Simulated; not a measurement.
# LuAg, PBEsol: a self-consistent calculation at fixed positions

Program: an electronic-structure code (development build), plane waves with its own PAW datasets. The cell is a known structure type with other elements put in, then strained and with its atoms displaced. It was generated, and needn't be a real material.

## Input

Lengths are in Å, energies in eV and positions fractional. Keys for the starting density, mixing and convergence are left out.

```yaml
crystal:
  lattice:
    - [3.58542, 0.046728, -0.065452]
    - [0.046728, 3.620158, 0.023009]
    - [-0.065452, 0.023009, 3.674447]
  atoms:
    - { symbol: Lu, position: [0.987677, 0.07645, 0.998495] }
    - { symbol: Ag, position: [0.462356, 0.478846, 0.476114] }
kpoints:
  mp_grid: { grid: [5, 5, 5], shift: [0.5, 0.5, 0.0] }
magnetization:
  spin_polarized: false
scf:
  occupations: { method: fermi_dirac, width: 0.0905 }
  lower_state_search: "off"
hamiltonian:
  pseudopotentials: { kind: paw }
  xc: pbesol
basis:
  ecutwfc: 420
```

## Result

- Free energy: -22134.1397 eV per cell, -11067.0699 eV per atom (its zero depends on the PAW datasets)
- Energy extrapolated to zero smearing: -22134.1229 eV per cell
- Valence electrons: 44
- k-points at the start of the run: 63
- Spin: not polarised

Electrons near each atom are the smooth valence density's integral over a sphere (radii in Å: Lu 1.40, Ag 1.40). The spheres may overlap, only waves up to 11 Å⁻¹ are summed, and the values aren't ionic charges.

| Atom | Electrons |
|---|---|
| Lu 1 | 22.78 |
| Ag 2 | 18.12 |

Long-wave Fourier components of the smooth valence density, as its integral over the cell times exp(-iG·r), in electrons:

| h k l | d, Å | Re | Im |
|---|---|---|---|
| 0 0 1 | 3.672 | 4.81 | -1.98 |
| 0 1 0 | 3.619 | 2.62 | -10.6 |
| 1 0 0 | 3.583 | 4.96 | -1.87 |
| 1 0 -1 | 2.612 | 26.8 | 2.03 |
| 0 1 1 | 2.595 | 24.6 | -3.96 |
| 1 1 0 | 2.580 | 24.6 | -2.08 |
| 0 1 -1 | 2.561 | 24.7 | -7.47 |
| 1 0 1 | 2.519 | 25.3 | 5.41 |
| 1 -1 0 | 2.513 | 23.7 | 9.19 |
| 1 1 -1 | 2.128 | 3.56 | -7.33 |
| 1 -1 -1 | 2.108 | 2.52 | 7.34 |
| 1 1 1 | 2.095 | 4.61 | -9.41 |
| 1 -1 1 | 2.041 | 2.66 | 4.79 |
| 0 0 2 | 1.836 | 18.4 | 2.39 |

This state isn't known to be the ground state.
